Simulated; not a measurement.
# B2F, r2SCAN: a self-consistent calculation at fixed positions

Program: an electronic-structure code (development build), plane waves with its own PAW datasets. The cell is a known structure type with other elements put in, at an estimated volume, with no exact symmetry. It was generated, and needn't be a real material.

## Input

Lengths are in Å, energies in eV and positions fractional. Keys for the starting density, mixing and convergence are left out.

```yaml
crystal:
  lattice:
    - [1.4097707, 2.45765725, -0.01362147]
    - [-1.39519242, 2.44924125, -0.00367655]
    - [-0.01249114, -0.0125427, 3.50835376]
  atoms:
    - { symbol: B, position: [0.318731, 0.333596, 0.492337] }
    - { symbol: B, position: [0.64811, 0.697036, 0.472819] }
    - { symbol: F, position: [0.05769, 0.986356, 0.002857] }
kpoints:
  mp_grid: { grid: [7, 7, 5], shift: [0.0, 0.0, 0.5] }
magnetization:
  spin_polarized: false
scf:
  occupations: { method: fermi_dirac }
  lower_state_search: "off"
hamiltonian:
  pseudopotentials: { kind: paw }
  xc: r2scan
basis:
  ecutwfc: 500
```

## Result

- Free energy: -1118.4760 eV per cell, -372.8253 eV per atom (its zero depends on the PAW datasets)
- Energy extrapolated to zero smearing: -1118.4596 eV per cell
- Valence electrons: 13
- k-points at the start of the run: 123
- Spin: not polarised

Electrons near each atom are the smooth valence density's integral over a sphere (radii in Å: B 1.15, F 0.96). The spheres may overlap, only waves up to 11 Å⁻¹ are summed, and the values aren't ionic charges.

| Atom | Electrons |
|---|---|
| B 1 | 3.23 |
| B 2 | 3.23 |
| F 3 | 6.65 |

Long-wave Fourier components of the smooth valence density, as its integral over the cell times exp(-iG·r), in electrons:

| h k l | d, Å | Re | Im |
|---|---|---|---|
| 0 0 1 | 3.508 | 2.43 | -0.45 |
| 1 1 0 | 2.453 | 3.63 | -1.32 |
| 1 0 0 | 2.441 | 3.64 | -1.77 |
| 0 1 0 | 2.429 | 4.13 | 0.46 |
| 1 1 -1 | 2.017 | 4.55 | -1.09 |
| 1 0 -1 | 2.013 | 4.29 | -1.36 |
| 1 1 1 | 2.004 | 4.44 | -1.10 |
| 0 1 1 | 1.999 | 4.36 | 0.28 |
| 1 0 1 | 1.995 | 4.23 | -1.37 |
| 0 1 -1 | 1.994 | 4.30 | 0.34 |
| 0 0 2 | 1.754 | 4.55 | 0.09 |
| 1 1 -2 | 1.432 | 2.10 | -0.52 |
| 1 0 -2 | 1.431 | 2.10 | -0.75 |
| 0 1 2 | 1.424 | 2.26 | 0.10 |

This state isn't known to be the ground state.
